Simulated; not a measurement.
# Si2Cr2Ho, r2SCAN: a self-consistent calculation at fixed positions

Program: an electronic-structure code (development build), plane waves with its own PAW datasets. The cell is a known structure type with other elements put in, at an estimated volume. It was generated, and needn't be a real material.

## Input

Lengths are in Å, energies in eV and positions fractional. Keys for the starting density, mixing and convergence are left out.

```yaml
crystal:
  lattice:
    - [0.0, 4.00019603, 0.0]
    - [4.00019603, 0.0, 0.0]
    - [2.00009801, 2.00009801, -5.3705667]
  atoms:
    - { symbol: Si, position: [0.38631, 0.38631, 0.22738], spin: 0.0 }
    - { symbol: Si, position: [0.61369, 0.61369, 0.77262], spin: 0.0 }
    - { symbol: Cr, position: [0.75, 0.25, 0.5], spin: 3.0 }
    - { symbol: Cr, position: [0.25, 0.75, 0.5], spin: 3.0 }
    - { symbol: Ho, position: [0.0, 0.0, 0.0], spin: 4.0 }
kpoints:
  mp_grid: { grid: [5, 5, 4], shift: [0.5, 0.5, 0.0] }
magnetization:
  spin_polarized: true
scf:
  occupations: { method: fermi_dirac }
hamiltonian:
  pseudopotentials: { kind: paw }
  xc: r2scan
basis:
  ecutwfc: 500
```

## Result

- Free energy: -19378.2921 eV per cell, -3875.6584 eV per atom (its zero depends on the PAW datasets)
- Energy extrapolated to zero smearing: -19378.2535 eV per cell
- Valence electrons: 57
- k-points at the start of the run: 51 (the crystal's symmetry wasn't imposed)
- Spin: collinear
- Total spin moment of the cell: about 4.0 μB

Electrons near each atom are the smooth valence density's integral over a sphere (radii in Å: Si 1.40, Cr 1.40, Ho 1.40). The spheres may overlap, only waves up to 11 Å⁻¹ are summed, and the values aren't ionic charges. The spin moments are the program's own, from other spheres that don't overlap.

| Atom | Electrons | Spin moment, μB |
|---|---|---|
| Si 1 | 3.68 | -0.01 |
| Si 2 | 3.68 | -0.01 |
| Cr 3 | 13.42 | 2.86 |
| Cr 4 | 13.42 | -2.89 |
| Ho 5 | 18.76 | 3.98 |

Long-wave Fourier components of the smooth valence density, as its integral over the cell times exp(-iG·r), in electrons:

| h k l | d, Å | Re | Im |
|---|---|---|---|
| 0 0 1 | 5.371 | -5.84 | 0.01 |
| 0 1 0 | 3.749 | 12.6 | 0.00 |
| 1 0 0 | 3.749 | 12.6 | 0.00 |
| 0 1 1 | 3.749 | 12.6 | 0.01 |
| 1 0 1 | 3.749 | 12.6 | 0.00 |
| 1 1 1 | 2.829 | -3.38 | 0.00 |
| 1 -1 0 | 2.829 | -3.38 | 0.00 |
| 0 0 2 | 2.685 | 28.1 | 0.01 |
| 0 1 -1 | 2.668 | 13.1 | -0.01 |
| 1 0 -1 | 2.668 | 13.1 | -0.01 |
| 0 1 2 | 2.668 | 13.1 | 0.01 |
| 1 0 2 | 2.668 | 13.1 | 0.01 |
| 1 1 0 | 2.503 | 28.1 | 0.00 |
| 1 -1 1 | 2.503 | 28.1 | 0.00 |

This state isn't known to be the ground state. An open f shell has many self-consistent states, and a run often ends in a higher one.
